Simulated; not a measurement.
# Zr2Sn4, r2SCAN: a self-consistent calculation at fixed positions

Program: an electronic-structure code (development build), plane waves with its own PAW datasets. The cell is a known structure type with other elements put in, at an estimated volume. It was generated, and needn't be a real material.

## Input

Lengths are in Å, energies in eV and positions fractional. Keys for the starting density, mixing and convergence are left out.

```yaml
crystal:
  lattice:
    - [4.145495, 0.0, 0.0]
    - [2.072747, -8.151046, 0.0]
    - [0.0, 0.0, -4.106815]
  atoms:
    - { symbol: Zr, position: [0.106, 0.788, 0.75] }
    - { symbol: Zr, position: [0.894, 0.212, 0.25] }
    - { symbol: Sn, position: [0.75, 0.5, 0.75] }
    - { symbol: Sn, position: [0.25, 0.5, 0.25] }
    - { symbol: Sn, position: [0.441, 0.118, 0.75] }
    - { symbol: Sn, position: [0.559, 0.882, 0.25] }
kpoints:
  mp_grid: { grid: [5, 3, 5], shift: [0.0, 0.0, 0.5] }
magnetization:
  spin_polarized: false
scf:
  occupations: { method: fermi_dirac }
  lower_state_search: "off"
hamiltonian:
  pseudopotentials: { kind: paw }
  xc: r2scan
basis:
  ecutwfc: 500
```

## Result

- Free energy: -32547.0153 eV per cell, -5424.5025 eV per atom (its zero depends on the PAW datasets)
- Energy extrapolated to zero smearing: -32546.9845 eV per cell
- Valence electrons: 80
- k-points at the start of the run: 24
- Spin: not polarised

Electrons near each atom are the smooth valence density's integral over a sphere (radii in Å: Zr 1.40, Sn 1.40). The spheres may overlap, only waves up to 11 Å⁻¹ are summed, and the values aren't ionic charges.

| Atom | Electrons |
|---|---|
| Zr 1 | 9.95 |
| Zr 2 | 9.95 |
| Sn 3 | 12.39 |
| Sn 4 | 12.39 |
| Sn 5 | 12.44 |
| Sn 6 | 12.44 |

Long-wave Fourier components of the smooth valence density, as the integral over the cell of the density times exp(-iG·r), in electrons:

| h k l | d, Å | Re | Im |
|---|---|---|---|
| 0 1 0 | 8.151 | -1.69 | 0.00 |
| 0 2 0 | 4.075 | 7.98 | 0.00 |
| 1 0 0 | 4.018 | -6.50 | 0.00 |
| 1 1 0 | 4.018 | -6.50 | 0.00 |
| 0 1 1 | 3.668 | -1.14 | 0.00 |
| 0 1 -1 | 3.668 | 1.14 | 0.00 |
| 1 2 0 | 3.296 | -13.2 | 0.00 |
| 1 -1 0 | 3.296 | -13.2 | 0.00 |
| 0 2 1 | 2.893 | 10.7 | 0.00 |
| 0 2 -1 | 2.893 | -10.7 | 0.00 |
| 1 0 1 | 2.872 | -3.19 | 0.00 |
| 1 0 -1 | 2.872 | 3.19 | 0.00 |
| 1 1 1 | 2.872 | 3.20 | 0.00 |
| 1 1 -1 | 2.872 | -3.20 | 0.00 |

This state isn't known to be the ground state.
